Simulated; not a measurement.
# Ni2Y2In4, PBE: a self-consistent calculation at fixed positions

Program: an electronic-structure code (development build), plane waves with its own PAW datasets. The cell is disordered. It was generated, and needn't be a real material.

## Input

Lengths are in Å, energies in eV and positions fractional. Keys for the starting density, mixing and convergence are left out.

```yaml
crystal:
  lattice:
    - [5.075371, -1.452027, 0.757355]
    - [-0.557341, 6.32884, -1.229511]
    - [-0.140806, 0.441009, 5.701577]
  atoms:
    - { symbol: Ni, position: [0.405493, 0.466413, 0.836197] }
    - { symbol: Ni, position: [0.776515, 0.313988, 0.849737] }
    - { symbol: "Y", position: [0.570933, 0.142019, 0.380827] }
    - { symbol: "Y", position: [0.174124, 0.612699, 0.470697] }
    - { symbol: In, position: [0.107569, 0.164316, 0.125573] }
    - { symbol: In, position: [0.215857, 0.783633, 0.988584] }
    - { symbol: In, position: [0.702886, 0.616532, 0.212184] }
    - { symbol: In, position: [0.750784, 0.887771, 0.705374] }
kpoints:
  mp_grid: { grid: [4, 3, 3], shift: [0.0, 0.5, 0.5] }
magnetization:
  spin_polarized: false
scf:
  occupations: { method: gaussian, width: 0.0243 }
  lower_state_search: "off"
hamiltonian:
  pseudopotentials: { kind: paw }
  xc: pbe
basis:
  ecutwfc: 420
```

## Result

- Free energy: -41767.9361 eV per cell, -5220.9920 eV per atom (its zero depends on the PAW datasets)
- Energy extrapolated to zero smearing: -41767.9355 eV per cell
- Valence electrons: 110
- k-points at the start of the run: 19
- Spin: not polarised

Electrons near each atom are the smooth valence density's integral over a sphere (radii in Å: Ni 1.38, Y 1.40, In 1.40). The spheres may overlap, only waves up to 11 Å⁻¹ are summed, and the values aren't ionic charges.

| Atom | Electrons |
|---|---|
| Ni 1 | 17.48 |
| Ni 2 | 17.35 |
| Y 3 | 8.89 |
| Y 4 | 8.95 |
| In 5 | 11.58 |
| In 6 | 11.66 |
| In 7 | 11.60 |
| In 8 | 11.48 |

Long-wave Fourier components of the smooth valence density, as its integral over the cell times exp(-iG·r), in electrons:

| h k l | d, Å | Re | Im |
|---|---|---|---|
| 0 1 0 | 5.978 | -15.8 | -4.07 |
| 0 0 1 | 5.674 | 21.6 | 13.1 |
| 1 0 0 | 4.934 | -6.91 | 6.89 |
| 1 -1 0 | 4.763 | 0.64 | 3.68 |
| 0 1 -1 | 4.295 | -12.7 | 2.18 |
| 0 1 1 | 3.957 | -2.20 | -16.4 |
| 1 -1 1 | 3.892 | -5.13 | -7.32 |
| 1 0 1 | 3.839 | -4.95 | -12.8 |
| 1 0 -1 | 3.618 | 9.91 | 2.24 |
| 1 -1 -1 | 3.446 | 17.5 | -0.72 |
| 1 1 0 | 3.261 | 20.2 | 4.45 |
| 1 -2 0 | 3.115 | -4.70 | -3.35 |
| 0 2 0 | 2.989 | -5.78 | 1.51 |
| 1 -2 1 | 2.885 | -3.07 | 12.4 |

This state isn't known to be the ground state.
